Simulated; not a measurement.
# F6TiRb2K, r2SCAN: a self-consistent calculation at fixed positions

Program: an electronic-structure code (development build), plane waves with its own PAW datasets. The cell is a slab in vacuum. It was generated, and needn't be a real material.

## Input

Lengths are in Å, energies in eV and positions fractional. Keys for the starting density, mixing and convergence are left out.

```yaml
crystal:
  lattice:
    - [6.34867, 0.0, 0.0]
    - [-0.006477, 6.366398, 0.0]
    - [0.0, 0.0, 19.74001277]
  atoms:
    - { symbol: F, position: [0.884208, 0.130051, 0.53543186] }
    - { symbol: F, position: [0.107433, 0.364878, 0.43819629] }
    - { symbol: F, position: [0.399395, 0.602475, 0.56940251] }
    - { symbol: F, position: [0.631531, 0.890627, 0.44081382] }
    - { symbol: F, position: [0.665905, 0.328812, 0.4350779] }
    - { symbol: F, position: [0.102564, 0.897003, 0.43622083] }
    - { symbol: Ti, position: [0.886492, 0.118785, 0.43676794] }
    - { symbol: Rb, position: [0.860171, 0.636553, 0.55051322] }
    - { symbol: Rb, position: [0.368771, 0.094189, 0.54754759] }
    - { symbol: K, position: [0.40197, 0.638312, 0.43059749] }
kpoints:
  mp_grid: { grid: [3, 3, 1], shift: [0.0, 0.5, 0.0] }
magnetization:
  spin_polarized: true
scf:
  occupations: { method: fermi_dirac }
hamiltonian:
  pseudopotentials: { kind: paw }
  xc: r2scan
efield:
  axis: 3
  dipole_correction: true
  amplitude: -0.232
basis:
  ecutwfc: 500
```

## Result

- Free energy: -15474.1549 eV per cell, -1547.4155 eV per atom (its zero depends on the PAW datasets)
- Energy extrapolated to zero smearing: -15474.1533 eV per cell
- Valence electrons: 81
- k-points at the start of the run: 5
- Spin: collinear
- Total spin moment of the cell: about 1.0 μB

Electrons near each atom are the smooth valence density's integral over a sphere (radii in Å: F 0.96, Ti 1.40, Rb 1.40, K 1.40). The spheres may overlap, only waves up to 11 Å⁻¹ are summed, and the values aren't ionic charges. The spin moments are the program's own, from other spheres that don't overlap.

| Atom | Electrons | Spin moment, μB |
|---|---|---|
| F 1 | 6.72 | 0.01 |
| F 2 | 6.70 | 0.01 |
| F 3 | 6.67 | 0.00 |
| F 4 | 6.73 | 0.01 |
| F 5 | 6.73 | -0.02 |
| F 6 | 6.73 | -0.01 |
| Ti 7 | 11.10 | 0.71 |
| Rb 8 | 7.43 | 0.00 |
| Rb 9 | 7.43 | 0.00 |
| K 10 | 7.95 | 0.00 |

Long-wave Fourier components of the smooth valence density, as the integral over the cell of the density times exp(-iG·r), in electrons:

| h k l | d, Å | Re | Im |
|---|---|---|---|
| 0 0 1 | 19.740 | -74.6 | -9.13 |
| 0 0 2 | 9.870 | 57.1 | 16.2 |
| 0 0 3 | 6.580 | -32.4 | -19.5 |
| 0 1 0 | 6.366 | 5.72 | -3.09 |
| 1 0 0 | 6.349 | 3.27 | 5.37 |
| 0 1 1 | 6.059 | -8.30 | 0.35 |
| 0 1 -1 | 6.059 | -3.25 | 6.10 |
| 1 0 1 | 6.044 | -1.23 | -8.00 |
| 1 0 -1 | 6.044 | -5.63 | -2.60 |
| 0 1 2 | 5.350 | 10.3 | 1.54 |
| 0 1 -2 | 5.350 | 1.42 | -8.61 |
| 1 0 2 | 5.340 | -0.10 | 9.83 |
| 1 0 -2 | 5.340 | 7.70 | 0.29 |
| 0 0 4 | 4.935 | 5.96 | 18.7 |

This state isn't known to be the ground state.
